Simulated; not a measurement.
# Pb8O8H4I4, PBE: a self-consistent calculation at fixed positions

Program: an electronic-structure code (development build), plane waves with its own PAW datasets. The cell is a slab in vacuum. It was generated, and needn't be a real material.

## Input

Lengths are in Å, energies in eV and positions fractional. Keys for the starting density, mixing and convergence are left out.

```yaml
crystal:
  lattice:
    - [9.315179, 0.0, 0.0]
    - [-2.582531, -9.238178, 0.0]
    - [0.0, 0.0, 22.22179871]
  atoms:
    - { symbol: Pb, position: [0.896853, 0.5146, 0.44084615] }
    - { symbol: Pb, position: [0.196991, 0.590991, 0.57801822] }
    - { symbol: Pb, position: [0.512613, 0.590651, 0.45942004] }
    - { symbol: Pb, position: [0.832553, 0.67426, 0.59504097] }
    - { symbol: Pb, position: [0.855451, 0.904009, 0.45004006] }
    - { symbol: Pb, position: [0.183697, 0.986651, 0.58479238] }
    - { symbol: Pb, position: [0.540184, 0.197181, 0.45814092] }
    - { symbol: Pb, position: [0.845187, 0.263151, 0.58540815] }
    - { symbol: O, position: [0.774677, 0.672439, 0.48471695] }
    - { symbol: O, position: [0.095742, 0.767016, 0.61749271] }
    - { symbol: O, position: [0.639731, 0.422728, 0.42054428] }
    - { symbol: O, position: [0.928983, 0.500874, 0.54812613] }
    - { symbol: O, position: [0.782039, 0.237088, 0.47624748] }
    - { symbol: O, position: [0.093937, 0.323266, 0.6132704] }
    - { symbol: O, position: [0.618468, 0.86932, 0.42083689] }
    - { symbol: O, position: [0.930431, 0.942598, 0.56037118] }
    - { symbol: H, position: [0.842532, 0.182077, 0.46004859] }
    - { symbol: H, position: [0.16045, 0.258979, 0.59667379] }
    - { symbol: H, position: [0.56577, 0.938351, 0.44398252] }
    - { symbol: H, position: [0.871026, 0.006568, 0.57323199] }
    - { symbol: I, position: [0.051282, 0.777446, 0.38250729] }
    - { symbol: I, position: [0.360569, 0.859376, 0.51133489] }
    - { symbol: I, position: [0.020916, 0.236761, 0.38587661] }
    - { symbol: I, position: [0.346815, 0.334879, 0.52242937] }
kpoints:
  mp_grid: { grid: [2, 2, 1], shift: [0.5, 0.5, 0.0] }
magnetization:
  spin_polarized: false
scf:
  occupations: { method: cold, width: 0.2625 }
  lower_state_search: "off"
hamiltonian:
  pseudopotentials: { kind: paw }
  xc: pbe
efield:
  axis: 3
  dipole_correction: true
basis:
  ecutwfc: 420
```

## Result

- Free energy: -129901.8670 eV per cell, -5412.5778 eV per atom (its zero depends on the PAW datasets)
- Energy extrapolated to zero smearing: -129901.8974 eV per cell
- Valence electrons: 232
- k-points at the start of the run: 2
- Spin: not polarised

Electrons near each atom are the smooth valence density's integral over a sphere (radii in Å: Pb 1.40, O 0.95, H 0.66, I 1.40). The spheres may overlap, only waves up to 11 Å⁻¹ are summed, and the values aren't ionic charges.

| Atom | Electrons |
|---|---|
| Pb 1 | 11.95 |
| Pb 2 | 11.87 |
| Pb 3 | 11.87 |
| Pb 4 | 11.84 |
| Pb 5 | 12.01 |
| Pb 6 | 12.00 |
| Pb 7 | 11.99 |
| Pb 8 | 11.86 |
| O 9 | 5.59 |
| O 10 | 5.58 |
| O 11 | 5.53 |
| O 12 | 5.56 |
| O 13 | 5.84 |
| O 14 | 5.69 |
| O 15 | 5.70 |
| O 16 | 5.79 |
| H 17 | 1.14 |
| H 18 | 0.88 |
| H 19 | 0.88 |
| H 20 | 1.05 |
| I 21 | 15.17 |
| I 22 | 15.18 |
| I 23 | 15.10 |
| I 24 | 15.20 |

Long-wave Fourier components of the smooth valence density, as its integral over the cell times exp(-iG·r), in electrons:

| h k l | d, Å | Re | Im |
|---|---|---|---|
| 0 0 1 | 22.222 | -205 | -1.95 |
| 0 0 2 | 11.111 | 134 | 2.23 |
| 0 1 0 | 9.238 | -11.5 | 10.4 |
| 1 0 0 | 8.971 | 42.9 | 6.89 |
| 0 1 1 | 8.530 | 8.96 | -11.3 |
| 0 1 -1 | 8.530 | 12.5 | -5.65 |
| 1 0 1 | 8.319 | -15.4 | -3.76 |
| 1 0 -1 | 8.319 | -42.6 | -11.6 |
| 1 -1 0 | 7.528 | -2.87 | -19.1 |
| 0 0 3 | 7.407 | -51.2 | -1.24 |
| 1 -1 1 | 7.130 | 4.09 | 11.8 |
| 1 -1 -1 | 7.130 | 0.33 | 21.7 |
| 0 1 2 | 7.104 | -6.13 | 7.36 |
| 0 1 -2 | 7.104 | -11.3 | 0.30 |

This state isn't known to be the ground state.
